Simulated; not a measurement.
# TmCu, r2SCAN: a self-consistent calculation at fixed positions

Program: an electronic-structure code (development build), plane waves with its own PAW datasets. The cell is a known structure type with other elements put in, at an estimated volume. It was generated, and needn't be a real material.

## Input

Lengths are in Å, energies in eV and positions fractional. Keys for the starting density, mixing and convergence are left out.

```yaml
crystal:
  lattice:
    - [3.266366, 0.0, 0.0]
    - [0.0, 3.266366, 0.0]
    - [0.0, 0.0, 3.266366]
  atoms:
    - { symbol: Tm, position: [0.5, 0.5, 0.5] }
    - { symbol: Cu, position: [0.0, 0.0, 0.0] }
kpoints:
  mp_grid: { grid: [6, 6, 6], shift: [0.0, 0.0, 0.0] }
magnetization:
  spin_polarized: false
scf:
  occupations: { method: fermi_dirac }
  lower_state_search: "off"
hamiltonian:
  pseudopotentials: { kind: paw }
  xc: r2scan
basis:
  ecutwfc: 500
```

## Result

- Free energy: -19553.4096 eV per cell, -9776.7048 eV per atom (its zero depends on the PAW datasets)
- Energy extrapolated to zero smearing: -19553.2779 eV per cell
- Valence electrons: 42
- k-points at the start of the run: 20
- Spin: not polarised

Electrons near each atom are the smooth valence density's integral over a sphere (radii in Å: Tm 1.40, Cu 1.40). The spheres may overlap, only waves up to 11 Å⁻¹ are summed, and the values aren't ionic charges.

| Atom | Electrons |
|---|---|
| Tm 1 | 21.04 |
| Cu 2 | 18.65 |

Long-wave Fourier components of the smooth valence density, as its integral over the cell times exp(-iG·r), in electrons:

| h k l | d, Å | Re | Im |
|---|---|---|---|
| 0 0 1 | 3.266 | -1.37 | 0.00 |
| 0 1 0 | 3.266 | -1.37 | 0.00 |
| 1 0 0 | 3.266 | -1.37 | 0.00 |
| 0 1 1 | 2.310 | 25.8 | 0.00 |
| 0 1 -1 | 2.310 | 25.8 | 0.00 |
| 1 0 1 | 2.310 | 25.8 | 0.00 |
| 1 0 -1 | 2.310 | 25.8 | 0.00 |
| 1 1 0 | 2.310 | 25.8 | 0.00 |
| 1 -1 0 | 2.310 | 25.8 | 0.00 |
| 1 1 1 | 1.886 | -0.26 | 0.00 |
| 1 1 -1 | 1.886 | -0.26 | 0.00 |
| 1 -1 1 | 1.886 | -0.26 | 0.00 |
| 1 -1 -1 | 1.886 | -0.26 | 0.00 |
| 0 0 2 | 1.633 | 18.6 | 0.00 |

This state isn't known to be the ground state.
